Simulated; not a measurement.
# BiRb2NaO6, a composed functional: a self-consistent calculation at fixed positions

Program: an electronic-structure code (development build), plane waves with its own PAW datasets. The cell is a known structure type with other elements put in, then strained and with its atoms displaced. It was generated, and needn't be a real material.

## Input

Lengths are in Å, energies in eV and positions fractional. Keys for the starting density, mixing and convergence are left out.

```yaml
crystal:
  lattice:
    - [0.070275, 4.243817, 4.336103]
    - [4.660904, -0.118548, 4.524926]
    - [4.449313, 4.221048, 0.093044]
  atoms:
    - { symbol: Bi, position: [0.991073, 0.003176, 0.980355] }
    - { symbol: Rb, position: [0.26152, 0.247302, 0.206647] }
    - { symbol: Rb, position: [0.737989, 0.717159, 0.776202] }
    - { symbol: Na, position: [0.511429, 0.475608, 0.541786] }
    - { symbol: O, position: [0.734322, 0.270555, 0.218067] }
    - { symbol: O, position: [0.214911, 0.746557, 0.29192] }
    - { symbol: O, position: [0.24603, 0.718383, 0.790105] }
    - { symbol: O, position: [0.800799, 0.223688, 0.768938] }
    - { symbol: O, position: [0.210584, 0.282506, 0.773664] }
    - { symbol: O, position: [0.738171, 0.757977, 0.247979] }
kpoints:
  mp_grid: { grid: [4, 4, 4], shift: [0.5, 0.0, 0.5] }
magnetization:
  spin_polarized: false
scf:
  occupations: { method: fermi_dirac }
  lower_state_search: "off"
hamiltonian:
  pseudopotentials: { kind: paw }
  xc: { exchange: r2scan, correlation: pbesol }
basis:
  ecutwfc: 500
```

## Result

- Free energy: -23893.1005 eV per cell, -2389.3101 eV per atom (its zero depends on the PAW datasets)
- Energy extrapolated to zero smearing: -23892.8472 eV per cell
- Valence electrons: 78
- k-points at the start of the run: 32
- Spin: not polarised

Electrons near each atom are the smooth valence density's integral over a sphere (radii in Å: Bi 1.40, Rb 1.40, Na 1.40, O 0.95). The spheres may overlap, only waves up to 11 Å⁻¹ are summed, and the values aren't ionic charges.

| Atom | Electrons |
|---|---|
| Bi 1 | 13.38 |
| Rb 2 | 7.50 |
| Rb 3 | 7.50 |
| Na 4 | 8.58 |
| O 5 | 5.41 |
| O 6 | 5.37 |
| O 7 | 5.48 |
| O 8 | 5.86 |
| O 9 | 5.45 |
| O 10 | 5.46 |

Long-wave Fourier components of the smooth valence density, as its integral over the cell times exp(-iG·r), in electrons:

| h k l | d, Å | Re | Im |
|---|---|---|---|
| 0 1 0 | 5.272 | 0.51 | -1.48 |
| 1 1 1 | 5.084 | 4.48 | 3.09 |
| 1 0 0 | 4.984 | 5.91 | 1.24 |
| 0 0 1 | 4.953 | 8.92 | 3.66 |
| 0 1 1 | 4.511 | 16.4 | -4.93 |
| 1 1 0 | 4.377 | 16.5 | 0.76 |
| 1 0 1 | 4.289 | 16.1 | 2.53 |
| 1 2 1 | 3.245 | 15.0 | 3.50 |
| 1 -1 0 | 3.158 | 14.7 | 1.73 |
| 0 1 -1 | 3.095 | 12.9 | 0.59 |
| 1 1 2 | 3.062 | 13.6 | 2.83 |
| 1 0 -1 | 3.047 | 13.6 | -1.33 |
| 2 1 1 | 3.032 | 14.3 | 3.11 |
| 0 2 1 | 2.779 | 1.27 | 0.68 |

This state isn't known to be the ground state.
